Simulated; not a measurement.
# SrBi2O6, PBE: a self-consistent calculation at fixed positions

Program: an electronic-structure code (development build), plane waves with its own PAW datasets. The cell is disordered. It was generated, and needn't be a real material.

## Input

Lengths are in Å, energies in eV and positions fractional. Keys for the starting density, mixing and convergence are left out.

```yaml
crystal:
  lattice:
    - [4.420567, -0.606203, -0.75052]
    - [-0.40715, 5.492337, 0.561339]
    - [-0.257463, -0.334941, 6.258313]
  atoms:
    - { symbol: Sr, position: [0.687171, 0.20612, 0.690189] }
    - { symbol: Bi, position: [0.536968, 0.939147, 0.172102] }
    - { symbol: Bi, position: [0.118066, 0.357255, 0.297587] }
    - { symbol: O, position: [0.681838, 0.549459, 0.336064] }
    - { symbol: O, position: [0.969084, 0.824015, 0.004366] }
    - { symbol: O, position: [0.445536, 0.680722, 0.68872] }
    - { symbol: O, position: [0.945076, 0.7906, 0.647843] }
    - { symbol: O, position: [0.278372, 0.25929, 0.960643] }
    - { symbol: O, position: [0.066612, 0.801131, 0.363913] }
kpoints:
  mp_grid: { grid: [4, 4, 3], shift: [0.5, 0.0, 0.5] }
magnetization:
  spin_polarized: false
scf:
  occupations: { method: fermi_dirac }
  lower_state_search: "off"
hamiltonian:
  pseudopotentials: { kind: paw }
  xc: pbe
basis:
  ecutwfc: 420
```

## Result

- Free energy: -31726.8496 eV per cell, -3525.2055 eV per atom (its zero depends on the PAW datasets)
- Energy extrapolated to zero smearing: -31726.7440 eV per cell
- Valence electrons: 76
- k-points at the start of the run: 24
- Spin: not polarised

Electrons near each atom are the smooth valence density's integral over a sphere (radii in Å: Sr 1.40, Bi 1.40, O 0.95). The spheres may overlap, only waves up to 11 Å⁻¹ are summed, and the values aren't ionic charges.

| Atom | Electrons |
|---|---|
| Sr 1 | 7.95 |
| Bi 2 | 12.56 |
| Bi 3 | 12.59 |
| O 4 | 5.44 |
| O 5 | 5.31 |
| O 6 | 5.24 |
| O 7 | 5.20 |
| O 8 | 5.42 |
| O 9 | 5.34 |

Long-wave Fourier components of the smooth valence density, as its integral over the cell times exp(-iG·r), in electrons:

| h k l | d, Å | Re | Im |
|---|---|---|---|
| 0 0 1 | 6.148 | -1.55 | -13.5 |
| 0 1 0 | 5.398 | 3.19 | 4.71 |
| 1 0 0 | 4.330 | 1.64 | -0.28 |
| 0 1 1 | 4.072 | 8.45 | -1.67 |
| 0 1 -1 | 4.041 | 9.77 | -3.96 |
| 1 0 -1 | 3.911 | 0.92 | -1.10 |
| 1 -1 0 | 3.802 | 1.37 | 2.20 |
| 1 -1 -1 | 3.519 | -2.97 | -1.07 |
| 1 0 1 | 3.258 | -8.30 | -6.90 |
| 0 0 2 | 3.074 | -13.3 | -2.39 |
| 1 1 0 | 3.070 | -8.85 | 5.78 |
| 1 -1 1 | 3.008 | 7.43 | 2.98 |
| 1 1 -1 | 2.904 | -1.96 | -12.9 |
| 1 0 -2 | 2.770 | -1.53 | -14.1 |

This state isn't known to be the ground state.
